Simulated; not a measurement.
# PdGe, PBE: a self-consistent calculation at fixed positions

Program: an electronic-structure code (development build), plane waves with its own PAW datasets. The system is an isolated atom, molecule or cluster in a periodic box.

## Input

Lengths are in Å, energies in eV and positions fractional. Keys for the starting density, mixing and convergence are left out.

```yaml
crystal:
  lattice:
    - [10.129052, 0.0, 0.0]
    - [0.0, 12.073822, 0.0]
    - [0.0, 0.0, 12.935681]
  atoms:
    - { symbol: Pd, position: [0.237596, 0.086749, 0.698134] }
    - { symbol: Ge, position: [0.198909, 0.354644, 0.800715] }
kpoints:
  mp_grid: { grid: [1, 1, 1], shift: [0.0, 0.0, 0.0] }
magnetization:
  spin_polarized: false
scf:
  occupations: { method: fermi_dirac, width: 0.0732 }
  lower_state_search: "off"
hamiltonian:
  pseudopotentials: { kind: paw }
  xc: pbe
basis:
  ecutwfc: 420
```

## Result

- Free energy: -11260.8976 eV per cell, -5630.4488 eV per atom (its zero depends on the PAW datasets)
- Energy extrapolated to zero smearing: -11260.7784 eV per cell
- Valence electrons: 32
- k-points at the start of the run: 1
- Spin: not polarised

Electrons near each atom are the smooth valence density's integral over a sphere (radii in Å: Pd 1.40, Ge 1.40). The spheres may overlap, only waves up to 11 Å⁻¹ are summed, and the values aren't ionic charges.

| Atom | Electrons |
|---|---|
| Pd 1 | 16.88 |
| Ge 2 | 12.27 |

Long-wave Fourier components of the smooth valence density, as its integral over the cell times exp(-iG·r), in electrons:

| h k l | d, Å | Re | Im |
|---|---|---|---|
| 0 0 1 | 12.936 | -1.37 | 29.5 |
| 0 1 0 | 12.074 | 6.76 | -19.8 |
| 1 0 0 | 10.129 | 5.56 | -29.9 |
| 0 1 1 | 8.826 | 11.2 | 5.86 |
| 0 1 -1 | 8.826 | -25.5 | -6.61 |
| 1 0 1 | 7.975 | 28.5 | 6.64 |
| 1 0 -1 | 7.975 | -26.8 | -3.64 |
| 1 1 0 | 7.760 | -19.8 | -10.7 |
| 1 -1 0 | 7.760 | 17.1 | -2.92 |
| 1 1 1 | 6.654 | 8.56 | -12.4 |
| 1 1 -1 | 6.654 | -11.2 | 24.3 |
| 1 -1 1 | 6.654 | 1.77 | 23.3 |
| 1 -1 -1 | 6.654 | -3.56 | -8.31 |
| 0 0 2 | 6.468 | -23.1 | -2.38 |

This state isn't known to be the ground state.
